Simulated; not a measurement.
# O6Pb2TeMn, r2SCAN: a self-consistent calculation at fixed positions

Program: an electronic-structure code (development build), plane waves with its own PAW datasets. The cell is a known structure type with other elements put in, then strained and with its atoms displaced. It was generated, and needn't be a real material.

## Input

Lengths are in Å, energies in eV and positions fractional. Keys for the starting density, mixing and convergence are left out.

```yaml
crystal:
  lattice:
    - [-0.007584, 4.003297, 3.925952]
    - [3.956699, -0.06395, 3.982318]
    - [3.919515, 4.022479, -0.026766]
  atoms:
    - { symbol: O, position: [0.756856, 0.282851, 0.255952] }
    - { symbol: O, position: [0.219746, 0.737462, 0.322023] }
    - { symbol: O, position: [0.263372, 0.777305, 0.732146] }
    - { symbol: O, position: [0.702445, 0.295908, 0.696883] }
    - { symbol: O, position: [0.276657, 0.252524, 0.732235] }
    - { symbol: O, position: [0.72314, 0.753823, 0.230322] }
    - { symbol: Pb, position: [0.232713, 0.29998, 0.237543] }
    - { symbol: Pb, position: [0.815917, 0.715253, 0.690672] }
    - { symbol: Te, position: [0.548971, 0.502459, 0.469171] }
    - { symbol: Mn, position: [0.98645, 0.027373, 0.004761], spin: 4.5 }
kpoints:
  mp_grid: { grid: [4, 4, 4], shift: [0.0, 0.0, 0.0] }
magnetization:
  spin_polarized: true
scf:
  occupations: { method: fermi_dirac, width: 0.0894 }
hamiltonian:
  pseudopotentials: { kind: paw }
  xc: r2scan
basis:
  ecutwfc: 500
```

## Result

- Free energy: -38144.7502 eV per cell, -3814.4750 eV per atom (its zero depends on the PAW datasets)
- Energy extrapolated to zero smearing: -38144.7498 eV per cell
- Valence electrons: 95
- k-points at the start of the run: 36
- Spin: collinear
- Total spin moment of the cell: about 5.0 μB

Electrons near each atom are the smooth valence density's integral over a sphere (radii in Å: O 0.95, Pb 1.40, Te 1.40, Mn 1.40). The spheres may overlap, only waves up to 11 Å⁻¹ are summed, and the values aren't ionic charges. The spin moments are the program's own, from other spheres that don't overlap.

| Atom | Electrons | Spin moment, μB |
|---|---|---|
| O 1 | 6.00 | 0.04 |
| O 2 | 5.78 | 0.05 |
| O 3 | 5.69 | 0.05 |
| O 4 | 6.18 | 0.03 |
| O 5 | 5.72 | 0.06 |
| O 6 | 5.95 | 0.04 |
| Pb 7 | 11.77 | 0.00 |
| Pb 8 | 11.92 | 0.00 |
| Te 9 | 17.15 | 0.01 |
| Mn 10 | 14.35 | 4.00 |

Long-wave Fourier components of the smooth valence density, as its integral over the cell times exp(-iG·r), in electrons:

| h k l | d, Å | Re | Im |
|---|---|---|---|
| 0 1 0 | 4.661 | -7.27 | -1.36 |
| 0 0 1 | 4.603 | -7.14 | -2.92 |
| 1 0 0 | 4.574 | 3.49 | 3.60 |
| 1 1 1 | 4.563 | -1.84 | -0.12 |
| 1 0 1 | 4.044 | 15.6 | -2.81 |
| 1 1 0 | 3.967 | 13.9 | -1.86 |
| 0 1 1 | 3.942 | 15.6 | -2.45 |
| 0 1 -1 | 2.862 | 24.6 | -7.38 |
| 1 -1 0 | 2.838 | 22.0 | -5.07 |
| 1 1 2 | 2.807 | 24.3 | 5.55 |
| 1 2 1 | 2.806 | 22.9 | -1.81 |
| 2 1 1 | 2.803 | 23.7 | -11.6 |
| 1 0 -1 | 2.786 | 19.9 | -3.30 |
| 1 -1 1 | 2.452 | 11.6 | 4.90 |

This state isn't known to be the ground state.
